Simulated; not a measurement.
# ScRu, a composed functional: a self-consistent calculation at fixed positions

Program: an electronic-structure code (development build), plane waves with its own PAW datasets. The cell is strained, with displaced atoms. It was generated, and needn't be a real material.

## Input

Lengths are in Å, energies in eV and positions fractional. Keys for the starting density, mixing and convergence are left out.

```yaml
crystal:
  lattice:
    - [3.179188, -0.007411, -0.061455]
    - [-0.007411, 3.269317, -0.015143]
    - [-0.061455, -0.015143, 3.286698]
  atoms:
    - { symbol: Sc, position: [0.488924, 0.514724, 0.490662] }
    - { symbol: Ru, position: [0.002839, 0.990785, 0.972201] }
kpoints:
  mp_grid: { grid: [6, 6, 6], shift: [0.5, 0.5, 0.5] }
magnetization:
  spin_polarized: false
scf:
  occupations: { method: fermi_dirac, width: 0.0144 }
  lower_state_search: "off"
hamiltonian:
  pseudopotentials: { kind: paw }
  xc: { exchange: pbe, correlation: none }
basis:
  ecutwfc: 420
```

## Result

- Free energy: -7927.6514 eV per cell, -3963.8257 eV per atom (its zero depends on the PAW datasets)
- Energy extrapolated to zero smearing: -7927.6496 eV per cell
- Valence electrons: 27
- k-points at the start of the run: 108
- Spin: not polarised

Electrons near each atom are the smooth valence density's integral over a sphere (radii in Å: Sc 1.40, Ru 1.40). The spheres may overlap, only waves up to 11 Å⁻¹ are summed, and the values aren't ionic charges.

| Atom | Electrons |
|---|---|
| Sc 1 | 9.81 |
| Ru 2 | 15.16 |

Long-wave Fourier components of the smooth valence density, as its integral over the cell times exp(-iG·r), in electrons:

| h k l | d, Å | Re | Im |
|---|---|---|---|
| 0 0 1 | 3.285 | 3.48 | 1.43 |
| 0 1 0 | 3.269 | 3.63 | 1.25 |
| 1 0 0 | 3.178 | 3.57 | -0.65 |
| 1 0 -1 | 2.329 | 12.1 | -1.34 |
| 0 1 -1 | 2.328 | 12.1 | -1.59 |
| 0 1 1 | 2.306 | 11.8 | 1.49 |
| 1 -1 0 | 2.284 | 11.8 | 0.24 |
| 1 1 0 | 2.273 | 11.8 | 0.17 |
| 1 0 1 | 2.242 | 11.5 | 1.68 |
| 1 1 -1 | 1.899 | 1.43 | -0.40 |
| 1 -1 -1 | 1.894 | 1.31 | -1.68 |
| 1 -1 1 | 1.857 | 1.44 | -0.30 |
| 1 1 1 | 1.840 | 1.23 | 0.92 |
| 0 0 2 | 1.642 | 6.47 | 1.65 |

This state isn't known to be the ground state.
